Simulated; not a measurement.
# Bi2O9PbNb2, PBE: a self-consistent calculation at fixed positions

Program: an electronic-structure code (development build), plane waves with its own PAW datasets. The cell is strained, with displaced atoms. It was generated, and needn't be a real material.

## Input

Lengths are in Å, energies in eV and positions fractional. Keys for the starting density, mixing and convergence are left out.

```yaml
crystal:
  lattice:
    - [-2.739047, 2.803497, 0.016205]
    - [2.822113, 0.158081, 12.756465]
    - [2.692351, 2.756895, 0.061989]
  atoms:
    - { symbol: Bi, position: [0.202525, 0.407093, 0.792362] }
    - { symbol: Bi, position: [0.79592, 0.598224, 0.223301] }
    - { symbol: O, position: [0.254239, 0.499161, 0.256] }
    - { symbol: O, position: [0.516646, 0.992867, 0.497928] }
    - { symbol: Pb, position: [0.002984, 0.005454, 0.006689] }
    - { symbol: O, position: [0.08639, 0.178494, 0.41717] }
    - { symbol: O, position: [0.421918, 0.827671, 0.065084] }
    - { symbol: Nb, position: [0.398389, 0.825339, 0.585917] }
    - { symbol: Nb, position: [0.578778, 0.172792, 0.400481] }
    - { symbol: O, position: [0.340063, 0.652432, 0.672676] }
    - { symbol: O, position: [0.663299, 0.344094, 0.307876] }
    - { symbol: O, position: [0.925323, 0.837086, 0.566613] }
    - { symbol: O, position: [0.586821, 0.178785, 0.900041] }
    - { symbol: O, position: [0.743324, 0.501862, 0.718638] }
kpoints:
  mp_grid: { grid: [5, 2, 5], shift: [0.5, 0.0, 0.0] }
magnetization:
  spin_polarized: false
scf:
  occupations: { method: fermi_dirac }
  lower_state_search: "off"
hamiltonian:
  pseudopotentials: { kind: paw }
  xc: pbe
basis:
  ecutwfc: 420
```

## Result

- Free energy: -50913.2259 eV per cell, -3636.6590 eV per atom (its zero depends on the PAW datasets)
- Energy extrapolated to zero smearing: -50913.2187 eV per cell
- Valence electrons: 124
- k-points at the start of the run: 26
- Spin: not polarised

Electrons near each atom are the smooth valence density's integral over a sphere (radii in Å: Bi 1.40, O 0.95, Pb 1.40, Nb 1.40). The spheres may overlap, only waves up to 11 Å⁻¹ are summed, and the values aren't ionic charges.

| Atom | Electrons |
|---|---|
| Bi 1 | 12.64 |
| Bi 2 | 12.67 |
| O 3 | 5.68 |
| O 4 | 5.63 |
| Pb 5 | 11.76 |
| O 6 | 5.75 |
| O 7 | 5.80 |
| Nb 8 | 12.02 |
| Nb 9 | 11.93 |
| O 10 | 5.51 |
| O 11 | 5.50 |
| O 12 | 5.77 |
| O 13 | 5.79 |
| O 14 | 5.71 |

Long-wave Fourier components of the smooth valence density, as its integral over the cell times exp(-iG·r), in electrons:

| h k l | d, Å | Re | Im |
|---|---|---|---|
| 0 1 0 | 12.728 | -0.59 | -0.15 |
| 0 2 0 | 6.364 | 8.32 | -0.01 |
| 0 3 0 | 4.243 | -18.6 | 1.77 |
| 1 0 0 | 3.877 | -9.90 | -0.68 |
| 1 -1 0 | 3.868 | -7.88 | 0.32 |
| 0 1 1 | 3.826 | -7.26 | -1.69 |
| 0 0 1 | 3.790 | -11.1 | -1.06 |
| 1 1 0 | 3.568 | 1.33 | 0.09 |
| 0 2 1 | 3.550 | -2.34 | 0.43 |
| 1 -2 0 | 3.547 | -0.26 | 0.52 |
| 0 1 -1 | 3.465 | 2.12 | -1.05 |
| 0 4 0 | 3.182 | -8.87 | 1.02 |
| 0 3 1 | 3.120 | 26.7 | -4.35 |
| 1 2 0 | 3.117 | 26.6 | 0.47 |

This state isn't known to be the ground state.
